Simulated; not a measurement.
# Li2Cl8Sm2, PBE: a self-consistent calculation at fixed positions

Program: an electronic-structure code (development build), plane waves with its own PAW datasets. The cell is disordered. It was generated, and needn't be a real material.

## Input

Lengths are in Å, energies in eV and positions fractional. Keys for the starting density, mixing and convergence are left out.

```yaml
crystal:
  lattice:
    - [7.15126, -1.225467, 0.220207]
    - [0.377076, 6.000719, -0.081628]
    - [-0.257982, -1.14365, 6.855519]
  atoms:
    - { symbol: Li, position: [0.141711, 0.597446, 0.155569] }
    - { symbol: Li, position: [0.504615, 0.63201, 0.485507] }
    - { symbol: Cl, position: [0.235419, 0.922213, 0.483808] }
    - { symbol: Cl, position: [0.470931, 0.876894, 0.19253] }
    - { symbol: Cl, position: [0.293175, 0.407617, 0.742765] }
    - { symbol: Cl, position: [0.342735, 0.261998, 0.233054] }
    - { symbol: Cl, position: [0.012693, 0.128748, 0.101844] }
    - { symbol: Cl, position: [0.495738, 0.122486, 0.84936] }
    - { symbol: Cl, position: [0.693437, 0.286848, 0.155831] }
    - { symbol: Cl, position: [0.212006, 0.822272, 0.835119] }
    - { symbol: Sm, position: [0.77383, 0.668511, 0.885525] }
    - { symbol: Sm, position: [0.828345, 0.099462, 0.528268] }
kpoints:
  mp_grid: { grid: [3, 3, 3], shift: [0.5, 0.0, 0.5] }
magnetization:
  spin_polarized: false
scf:
  occupations: { method: fermi_dirac }
  lower_state_search: "off"
hamiltonian:
  pseudopotentials: { kind: paw }
  xc: pbe
basis:
  ecutwfc: 420
```

## Result

- Free energy: -25531.1790 eV per cell, -2127.5982 eV per atom (its zero depends on the PAW datasets)
- Energy extrapolated to zero smearing: -25530.2023 eV per cell
- Valence electrons: 94
- k-points at the start of the run: 14
- Spin: not polarised

Electrons near each atom are the smooth valence density's integral over a sphere (radii in Å: Li 1.40, Cl 1.28, Sm 1.40). The spheres may overlap, only waves up to 11 Å⁻¹ are summed, and the values aren't ionic charges.

| Atom | Electrons |
|---|---|
| Li 1 | 2.35 |
| Li 2 | 2.39 |
| Cl 3 | 6.18 |
| Cl 4 | 6.21 |
| Cl 5 | 6.12 |
| Cl 6 | 6.18 |
| Cl 7 | 6.15 |
| Cl 8 | 6.15 |
| Cl 9 | 6.16 |
| Cl 10 | 6.15 |
| Sm 11 | 13.54 |
| Sm 12 | 13.54 |

Long-wave Fourier components of the smooth valence density, as its integral over the cell times exp(-iG·r), in electrons:

| h k l | d, Å | Re | Im |
|---|---|---|---|
| 1 0 0 | 7.217 | -3.92 | 4.24 |
| 0 0 1 | 6.842 | 7.21 | 4.15 |
| 0 1 0 | 5.882 | 14.1 | -4.03 |
| 1 0 1 | 4.970 | -6.49 | 4.91 |
| 1 0 -1 | 4.960 | 0.20 | -0.77 |
| 0 1 -1 | 4.915 | -0.07 | 11.2 |
| 1 -1 0 | 4.814 | 1.17 | -0.92 |
| 1 1 0 | 4.342 | 4.71 | 0.15 |
| 1 -1 1 | 4.242 | 8.01 | -8.87 |
| 0 1 1 | 4.112 | -19.9 | 1.83 |
| 1 1 -1 | 3.904 | -10.8 | 1.58 |
| 1 -1 -1 | 3.689 | -1.99 | -18.6 |
| 2 0 0 | 3.608 | -18.1 | 10.9 |
| 1 1 1 | 3.467 | -20.9 | -7.71 |

This state isn't known to be the ground state.
